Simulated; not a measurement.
# Zn6Nd2Br3, r2SCAN: a self-consistent calculation at fixed positions

Program: an electronic-structure code (development build), plane waves with its own PAW datasets. The cell is a known structure type with other elements put in, then strained and with its atoms displaced. It was generated, and needn't be a real material.

## Input

Lengths are in Å, energies in eV and positions fractional. Keys for the starting density, mixing and convergence are left out.

```yaml
crystal:
  lattice:
    - [8.014462, 0.145026, 0.14456]
    - [-3.881635, 6.861345, -0.187562]
    - [0.077254, -0.071138, 4.308809]
  atoms:
    - { symbol: Zn, position: [0.236454, 0.039037, 0.945114] }
    - { symbol: Zn, position: [0.829768, 0.816232, 0.001926] }
    - { symbol: Zn, position: [0.002512, 0.179462, 0.979829] }
    - { symbol: Nd, position: [0.341286, 0.628725, 0.937112] }
    - { symbol: Nd, position: [0.691556, 0.387634, 0.051815] }
    - { symbol: Br, position: [0.367142, 0.025145, 0.493835] }
    - { symbol: Br, position: [0.584985, 0.608306, 0.529974] }
    - { symbol: Br, position: [0.014981, 0.355801, 0.533351] }
    - { symbol: Zn, position: [0.692346, 0.992009, 0.509138] }
    - { symbol: Zn, position: [0.271836, 0.304025, 0.485014] }
    - { symbol: Zn, position: [0.003803, 0.650181, 0.533853] }
kpoints:
  mp_grid: { grid: [3, 3, 4], shift: [0.5, 0.0, 0.5] }
magnetization:
  spin_polarized: false
scf:
  occupations: { method: fermi_dirac, width: 0.1066 }
  lower_state_search: standard
hamiltonian:
  pseudopotentials: { kind: paw }
  xc: r2scan
basis:
  ecutwfc: 500
```

## Result

- Free energy: -43015.1067 eV per cell, -3910.4642 eV per atom (its zero depends on the PAW datasets)
- Energy extrapolated to zero smearing: -43014.6765 eV per cell
- Valence electrons: 121
- k-points at the start of the run: 18
- Spin: not polarised

Electrons near each atom are the smooth valence density's integral over a sphere (radii in Å: Zn 1.40, Nd 1.40, Br 1.40). The spheres may overlap, only waves up to 11 Å⁻¹ are summed, and the values aren't ionic charges.

| Atom | Electrons |
|---|---|
| Zn 1 | 11.42 |
| Zn 2 | 11.17 |
| Zn 3 | 11.38 |
| Nd 4 | 11.63 |
| Nd 5 | 11.55 |
| Br 6 | 6.29 |
| Br 7 | 6.32 |
| Br 8 | 6.42 |
| Zn 9 | 11.10 |
| Zn 10 | 11.47 |
| Zn 11 | 11.25 |

Long-wave Fourier components of the smooth valence density, as its integral over the cell times exp(-iG·r), in electrons:

| h k l | d, Å | Re | Im |
|---|---|---|---|
| 1 0 0 | 7.046 | 9.28 | -3.16 |
| 0 1 0 | 6.928 | 1.37 | -4.36 |
| 1 -1 0 | 6.823 | 13.2 | 3.64 |
| 0 0 1 | 4.305 | 3.96 | 8.44 |
| 1 1 0 | 4.066 | -9.78 | -1.42 |
| 2 -1 0 | 4.003 | -1.87 | -4.03 |
| 1 -2 0 | 3.938 | 1.15 | 6.58 |
| 1 -1 1 | 3.723 | 8.34 | -5.01 |
| 0 1 -1 | 3.714 | 10.1 | -1.25 |
| 1 0 1 | 3.699 | 12.0 | 4.89 |
| 1 0 -1 | 3.649 | -1.44 | -0.60 |
| 0 1 1 | 3.602 | 1.52 | 2.25 |
| 1 -1 -1 | 3.564 | 14.9 | -4.35 |
| 2 0 0 | 3.523 | -15.4 | 3.60 |

This state isn't known to be the ground state.
